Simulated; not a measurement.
# K2Tb2S4, PBE: a self-consistent calculation at fixed positions

Program: an electronic-structure code (development build), plane waves with its own PAW datasets. The cell is strained, with displaced atoms. It was generated, and needn't be a real material.

## Input

Lengths are in Å, energies in eV and positions fractional. Keys for the starting density, mixing and convergence are left out.

```yaml
crystal:
  lattice:
    - [5.996627, 3.263434, 0.104367]
    - [-2.131411, 3.492992, -0.058397]
    - [2.14538, 1.051006, 7.515157]
  atoms:
    - { symbol: K, position: [0.969815, 0.990907, 0.999109] }
    - { symbol: K, position: [0.516253, 0.601664, 0.959841] }
    - { symbol: Tb, position: [0.955207, 0.522583, 0.49899] }
    - { symbol: Tb, position: [0.497367, 0.047894, 0.520277] }
    - { symbol: S, position: [0.261203, 0.510591, 0.714253] }
    - { symbol: S, position: [0.794996, 0.037438, 0.684351] }
    - { symbol: S, position: [0.286656, 0.983395, 0.239214] }
    - { symbol: S, position: [0.719746, 0.529929, 0.283549] }
kpoints:
  mp_grid: { grid: [3, 5, 3], shift: [0.5, 0.0, 0.0] }
magnetization:
  spin_polarized: true
scf:
  occupations: { method: cold, width: 0.0126 }
hamiltonian:
  pseudopotentials: { kind: paw }
  xc: pbe
basis:
  ecutwfc: 420
```

## Result

- Free energy: -26584.3853 eV per cell, -3323.0482 eV per atom (its zero depends on the PAW datasets)
- Energy extrapolated to zero smearing: -26584.3853 eV per cell
- Valence electrons: 80
- k-points at the start of the run: 23
- Spin: collinear
- Total spin moment of the cell: about 0.0 μB

Electrons near each atom are the smooth valence density's integral over a sphere (radii in Å: K 1.40, Tb 1.40, S 1.32). The spheres may overlap, only waves up to 11 Å⁻¹ are summed, and the values aren't ionic charges. The spin moments are the program's own, from other spheres that don't overlap.

| Atom | Electrons | Spin moment, μB |
|---|---|---|
| K 1 | 7.86 | 0.00 |
| K 2 | 7.92 | 0.00 |
| Tb 3 | 16.75 | -5.80 |
| Tb 4 | 16.68 | 5.83 |
| S 5 | 5.36 | 0.00 |
| S 6 | 5.53 | 0.00 |
| S 7 | 5.23 | -0.01 |
| S 8 | 5.36 | 0.01 |

Long-wave Fourier components of the smooth valence density, as its integral over the cell times exp(-iG·r), in electrons:

| h k l | d, Å | Re | Im |
|---|---|---|---|
| 0 0 1 | 7.476 | -22.5 | 3.47 |
| 1 0 0 | 6.471 | -1.87 | 6.23 |
| 1 0 1 | 5.901 | 0.54 | -5.24 |
| 1 0 -1 | 4.270 | 0.05 | -2.76 |
| 0 1 0 | 4.086 | 0.68 | 2.47 |
| 1 0 2 | 3.797 | 0.17 | 6.31 |
| 0 0 2 | 3.738 | 24.6 | -3.53 |
| 0 1 -1 | 3.627 | 1.04 | 5.78 |
| 0 1 1 | 3.545 | 3.35 | 5.93 |
| 1 -1 0 | 3.516 | -12.9 | -5.12 |
| 1 -1 1 | 3.452 | 20.7 | 10.9 |
| 1 1 0 | 3.396 | -13.2 | -1.04 |
| 2 0 1 | 3.384 | -11.7 | -3.51 |
| 1 1 1 | 3.273 | 21.2 | -3.43 |

This state isn't known to be the ground state. An open f shell has many self-consistent states, and a run often ends in a higher one.
